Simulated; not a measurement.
# O7Zn2V2, a composed functional: a self-consistent calculation at fixed positions

Program: an electronic-structure code (development build), plane waves with its own PAW datasets. The cell matches entry 1537547 of the Crystallography Open Database, at 1.000 times its volume per atom.

## Input

Lengths are in Å, energies in eV and positions fractional. Keys for the starting density, mixing and convergence are left out.

```yaml
crystal:
  lattice:
    - [3.4662, 4.2197, 0.0]
    - [3.4662, -4.2197, 0.0]
    - [1.57786, 0.0, -4.77885]
  atoms:
    - { symbol: O, position: [0.4091, 0.4091, 0.795] }
    - { symbol: O, position: [0.5909, 0.5909, 0.205] }
    - { symbol: O, position: [0.367, 0.0632, 0.2915] }
    - { symbol: O, position: [0.9368, 0.633, 0.7085] }
    - { symbol: O, position: [0.633, 0.9368, 0.7085] }
    - { symbol: O, position: [0.0632, 0.367, 0.2915] }
    - { symbol: Zn, position: [0.3158, 0.6842, 0.5] }
    - { symbol: Zn, position: [0.6842, 0.3158, 0.5] }
    - { symbol: V, position: [0.2174, 0.2174, 0.0951], spin: 2.0 }
    - { symbol: V, position: [0.7826, 0.7826, 0.9049], spin: 2.0 }
    - { symbol: O, position: [0.0, 0.0, 0.0] }
kpoints:
  mp_grid: { grid: [4, 4, 4], shift: [0.5, 0.5, 0.0] }
magnetization:
  spin_polarized: true
scf:
  occupations: { method: fermi_dirac, width: 0.0381 }
hamiltonian:
  pseudopotentials: { kind: paw }
  xc: { exchange: r2scan, correlation: pbesol }
basis:
  ecutwfc: 500
```

## Result

- Free energy: -16497.5446 eV per cell, -1499.7768 eV per atom (its zero depends on the PAW datasets)
- Energy extrapolated to zero smearing: -16497.5446 eV per cell
- Valence electrons: 92
- k-points at the start of the run: 22
- Spin: collinear, with every site's spin moment under 0.01 μB

Electrons near each atom are the smooth valence density's integral over a sphere (radii in Å: O 0.95, Zn 1.40, V 1.40). The spheres may overlap, only waves up to 11 Å⁻¹ are summed, and the values aren't ionic charges.

| Atom | Electrons |
|---|---|
| O 1 | 5.83 |
| O 2 | 5.83 |
| O 3 | 5.84 |
| O 4 | 5.84 |
| O 5 | 5.84 |
| O 6 | 5.84 |
| Zn 7 | 11.17 |
| Zn 8 | 11.17 |
| V 9 | 15.61 |
| V 10 | 15.61 |
| O 11 | 5.90 |

Long-wave Fourier components of the smooth valence density, as the integral over the cell of the density times exp(-iG·r), in electrons:

| h k l | d, Å | Re | Im |
|---|---|---|---|
| 0 1 0 | 5.191 | -4.89 | 0.00 |
| 1 0 0 | 5.191 | -4.89 | 0.00 |
| 0 0 1 | 4.779 | -0.05 | 0.00 |
| 1 -1 0 | 4.220 | 15.5 | 0.00 |
| 0 1 1 | 4.050 | -3.63 | 0.00 |
| 1 0 1 | 4.050 | -3.63 | 0.00 |
| 1 1 0 | 3.291 | -6.97 | 0.00 |
| 1 1 1 | 3.224 | -39.9 | 0.00 |
| 1 -1 1 | 3.163 | 34.3 | 0.00 |
| 1 -1 -1 | 3.163 | 34.3 | 0.00 |
| 0 1 -1 | 3.149 | 26.1 | 0.00 |
| 1 0 -1 | 3.149 | 26.1 | 0.00 |
| 0 2 0 | 2.595 | -11.6 | 0.00 |
| 2 0 0 | 2.595 | -11.6 | 0.00 |

This state isn't known to be the ground state.
